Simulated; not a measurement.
# O2NiNaC, r2SCAN0: a self-consistent calculation at fixed positions

Program: an electronic-structure code (development build), plane waves with its own PAW datasets. The cell is a crystal's, with a point defect. It was generated, and needn't be a real material.

## Input

Lengths are in Å, energies in eV and positions fractional. Keys for the starting density, mixing and convergence are left out.

```yaml
crystal:
  lattice:
    - [0.027054, 3.038622, -0.064096]
    - [2.782521, -1.494102, 0.013104]
    - [-0.691377, 1.629964, -5.376097]
  atoms:
    - { symbol: O, position: [0.256189, 0.765463, 0.222981] }
    - { symbol: O, position: [0.76722, 0.263958, 0.795835] }
    - { symbol: Ni, position: [0.952562, 0.999049, 0.010309], spin: 2.0 }
    - { symbol: Na, position: [0.483475, 0.52134, 0.470067] }
    - { symbol: C, position: [0.617377, 0.278603, 0.056284] }
kpoints:
  mp_grid: { grid: [7, 6, 4], shift: [0, 0, 0] }
magnetization:
  spin_polarized: true
scf:
  occupations: { method: fermi_dirac }
hamiltonian:
  pseudopotentials: { kind: paw }
  xc: r2scan0
basis:
  ecutwfc: 500
```

## Result

- Free energy: -8711.4597 eV per cell, -1742.2919 eV per atom (its zero depends on the PAW datasets)
- Energy extrapolated to zero smearing: -8711.4596 eV per cell
- Valence electrons: 43
- k-points at the start of the run: 86
- Spin: collinear
- Total spin moment of the cell: about 1.0 μB

Electrons near each atom are the smooth valence density's integral over a sphere (radii in Å: O 0.95, Ni 1.38, Na 1.40, C 1.06). The spheres may overlap, only waves up to 11 Å⁻¹ are summed, and the values aren't ionic charges. The spin moments are the program's own, from other spheres that don't overlap.

| Atom | Electrons | Spin moment, μB |
|---|---|---|
| O 1 | 5.73 | 0.22 |
| O 2 | 5.89 | 0.02 |
| Ni 3 | 19.22 | 0.52 |
| Na 4 | 8.64 | 0.00 |
| C 5 | 4.76 | 0.11 |

Long-wave Fourier components of the smooth valence density, as its integral over the cell times exp(-iG·r), in electrons:

| h k l | d, Å | Re | Im |
|---|---|---|---|
| 0 0 1 | 5.345 | 14.0 | -3.94 |
| 0 1 0 | 2.774 | 6.34 | -1.09 |
| 0 0 2 | 2.672 | 12.6 | 0.13 |
| 1 0 0 | 2.623 | 4.82 | 4.30 |
| 1 -1 1 | 2.620 | 3.07 | -0.71 |
| 0 1 -1 | 2.598 | 11.1 | -2.78 |
| 1 0 1 | 2.595 | 9.80 | 7.43 |
| 1 -1 0 | 2.505 | 9.22 | 3.42 |
| 0 1 1 | 2.345 | 24.0 | -2.87 |
| 1 -1 2 | 2.225 | 20.8 | 4.22 |
| 1 0 -1 | 2.171 | 21.5 | 3.98 |
| 1 0 2 | 2.124 | 2.92 | 1.15 |
| 0 1 -2 | 2.057 | 4.00 | 2.89 |
| 1 -1 -1 | 2.029 | 3.35 | 2.31 |

This state isn't known to be the ground state.
